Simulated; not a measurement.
# O8Te2Se2, a composed functional: a self-consistent calculation at fixed positions

Program: an electronic-structure code (development build), plane waves with its own PAW datasets. The cell is strained, with displaced atoms. It was generated, and needn't be a real material.

## Input

Lengths are in Å, energies in eV and positions fractional. Keys for the starting density, mixing and convergence are left out.

```yaml
crystal:
  lattice:
    - [4.335342, 0.056989, -0.019902]
    - [0.005016, 6.725341, -0.102786]
    - [-2.194252, -3.491966, 6.33636]
  atoms:
    - { symbol: O, position: [0.364126, 0.771388, 0.180277] }
    - { symbol: Te, position: [0.36964, 0.120345, 0.229623] }
    - { symbol: O, position: [0.850241, 0.230137, 0.482834] }
    - { symbol: O, position: [0.68364, 0.056419, 0.095989] }
    - { symbol: O, position: [0.339655, 0.430306, 0.20372] }
    - { symbol: O, position: [0.860084, 0.760533, 0.503058] }
    - { symbol: Se, position: [0.888756, 0.397531, 0.756257] }
    - { symbol: Te, position: [0.653808, 0.897167, 0.808321] }
    - { symbol: O, position: [0.055829, 0.936903, 0.9096] }
    - { symbol: O, position: [0.675117, 0.627539, 0.818232] }
    - { symbol: O, position: [0.615209, 0.180226, 0.772828] }
    - { symbol: Se, position: [0.633821, 0.609411, 0.237611] }
kpoints:
  mp_grid: { grid: [5, 3, 3], shift: [0.0, 0.0, 0.5] }
magnetization:
  spin_polarized: false
scf:
  occupations: { method: cold, width: 0.0874 }
  lower_state_search: "off"
hamiltonian:
  pseudopotentials: { kind: paw }
  xc:
    exchange: { pbe: { weight: 1.0, kappa: 0.892, mu: 0.1968 } }
    correlation: pbe
basis:
  ecutwfc: 420
```

## Result

- Free energy: -29353.1092 eV per cell, -2446.0924 eV per atom (its zero depends on the PAW datasets)
- Energy extrapolated to zero smearing: -29353.1092 eV per cell
- Valence electrons: 112
- k-points at the start of the run: 23
- Spin: not polarised

Electrons near each atom are the smooth valence density's integral over a sphere (radii in Å: O 0.95, Te 1.40, Se 1.40). The spheres may overlap, only waves up to 11 Å⁻¹ are summed, and the values aren't ionic charges.

| Atom | Electrons |
|---|---|
| O 1 | 5.78 |
| Te 2 | 14.24 |
| O 3 | 5.65 |
| O 4 | 5.91 |
| O 5 | 5.83 |
| O 6 | 5.69 |
| Se 7 | 15.79 |
| Te 8 | 15.63 |
| O 9 | 6.03 |
| O 10 | 5.89 |
| O 11 | 5.61 |
| Se 12 | 17.00 |

Long-wave Fourier components of the smooth valence density, as the integral over the cell of the density times exp(-iG·r), in electrons:

| h k l | d, Å | Re | Im |
|---|---|---|---|
| 0 0 1 | 6.273 | 13.5 | -1.19 |
| 0 1 -1 | 6.004 | 7.04 | 2.00 |
| 0 1 0 | 5.850 | 3.99 | 1.86 |
| 1 0 -1 | 4.108 | 15.6 | -25.4 |
| 1 0 0 | 4.087 | -16.1 | 29.0 |
| 1 1 -1 | 3.666 | 0.21 | 4.89 |
| 1 -1 0 | 3.621 | 1.11 | 0.14 |
| 0 1 -2 | 3.602 | 17.7 | -1.32 |
| 0 1 1 | 3.502 | 9.57 | 6.37 |
| 0 2 -1 | 3.361 | 46.9 | 0.53 |
| 1 1 -2 | 3.199 | 14.5 | 21.6 |
| 1 -1 1 | 3.149 | -6.90 | -15.1 |
| 0 0 2 | 3.136 | -39.3 | 2.52 |
| 1 1 0 | 3.133 | -12.3 | -12.3 |

This state isn't known to be the ground state.
